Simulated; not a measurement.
# Rb4Mg2C8Ta2, r2SCAN: a self-consistent calculation at fixed positions

Program: an electronic-structure code (development build), plane waves with its own PAW datasets. The cell is a known structure type with other elements put in, then strained and with its atoms displaced. It was generated, and needn't be a real material.

## Input

Lengths are in Å, energies in eV and positions fractional. Keys for the starting density, mixing and convergence are left out.

```yaml
crystal:
  lattice:
    - [-5.486617, 0.041288, 0.033239]
    - [2.677702, 0.14171, 10.773686]
    - [2.696284, 6.185051, 0.077063]
  atoms:
    - { symbol: Rb, position: [0.573468, 0.103941, 0.783308] }
    - { symbol: Rb, position: [0.216498, 0.382205, 0.754408] }
    - { symbol: Rb, position: [0.4688, 0.904424, 0.2644] }
    - { symbol: Rb, position: [0.828829, 0.626448, 0.261773] }
    - { symbol: Mg, position: [0.880794, 0.749988, 0.751216] }
    - { symbol: Mg, position: [0.129959, 0.263166, 0.256455] }
    - { symbol: C, position: [0.263344, 0.141445, 0.05341] }
    - { symbol: C, position: [0.872951, 0.130485, 0.47398] }
    - { symbol: C, position: [0.583582, 0.3645, 0.44986] }
    - { symbol: C, position: [0.797304, 0.369687, 0.036875] }
    - { symbol: C, position: [0.730227, 0.865279, 0.934756] }
    - { symbol: C, position: [0.096248, 0.863932, 0.535172] }
    - { symbol: C, position: [0.43346, 0.63158, 0.532009] }
    - { symbol: C, position: [0.193452, 0.64586, 0.948868] }
    - { symbol: Ta, position: [0.373347, 0.756537, 0.745212] }
    - { symbol: Ta, position: [0.657025, 0.251484, 0.258956] }
kpoints:
  mp_grid: { grid: [4, 2, 3], shift: [0.0, 0.0, 0.5] }
magnetization:
  spin_polarized: false
scf:
  occupations: { method: cold, width: 0.2607 }
  lower_state_search: "off"
hamiltonian:
  pseudopotentials: { kind: paw }
  xc: r2scan
basis:
  ecutwfc: 500
```

## Result

- Free energy: -38838.4958 eV per cell, -2427.4060 eV per atom (its zero depends on the PAW datasets)
- Energy extrapolated to zero smearing: -38838.4818 eV per cell
- Valence electrons: 114
- k-points at the start of the run: 14
- Spin: not polarised

Electrons near each atom are the smooth valence density's integral over a sphere (radii in Å: Rb 1.40, Mg 1.40, C 1.06, Ta 1.40). The spheres may overlap, only waves up to 11 Å⁻¹ are summed, and the values aren't ionic charges.

| Atom | Electrons |
|---|---|
| Rb 1 | 7.49 |
| Rb 2 | 7.49 |
| Rb 3 | 7.49 |
| Rb 4 | 7.49 |
| Mg 5 | 9.22 |
| Mg 6 | 9.11 |
| C 7 | 3.30 |
| C 8 | 3.36 |
| C 9 | 3.35 |
| C 10 | 3.34 |
| C 11 | 3.42 |
| C 12 | 3.37 |
| C 13 | 3.23 |
| C 14 | 3.38 |
| Ta 15 | 11.62 |
| Ta 16 | 11.67 |

Long-wave Fourier components of the smooth valence density, as its integral over the cell times exp(-iG·r), in electrons:

| h k l | d, Å | Re | Im |
|---|---|---|---|
| 0 1 0 | 10.786 | 1.11 | 0.18 |
| 0 0 1 | 6.203 | -1.05 | 0.29 |
| 0 1 1 | 5.448 | -25.5 | 0.04 |
| 0 2 0 | 5.393 | -36.4 | 2.37 |
| 0 1 -1 | 5.309 | 26.6 | -2.14 |
| 1 0 0 | 4.938 | -7.31 | 2.73 |
| 1 -1 0 | 4.888 | -10.7 | 1.48 |
| 1 -1 -1 | 4.863 | 6.36 | -2.38 |
| 1 0 -1 | 4.860 | -10.2 | 0.91 |
| 1 1 0 | 4.175 | -4.98 | 2.52 |
| 0 2 1 | 4.132 | 0.39 | -1.14 |
| 1 -2 -1 | 4.102 | 0.64 | -0.08 |
| 1 1 -1 | 4.097 | 2.52 | -0.41 |
| 1 -2 0 | 4.086 | -8.51 | 0.96 |

This state isn't known to be the ground state.
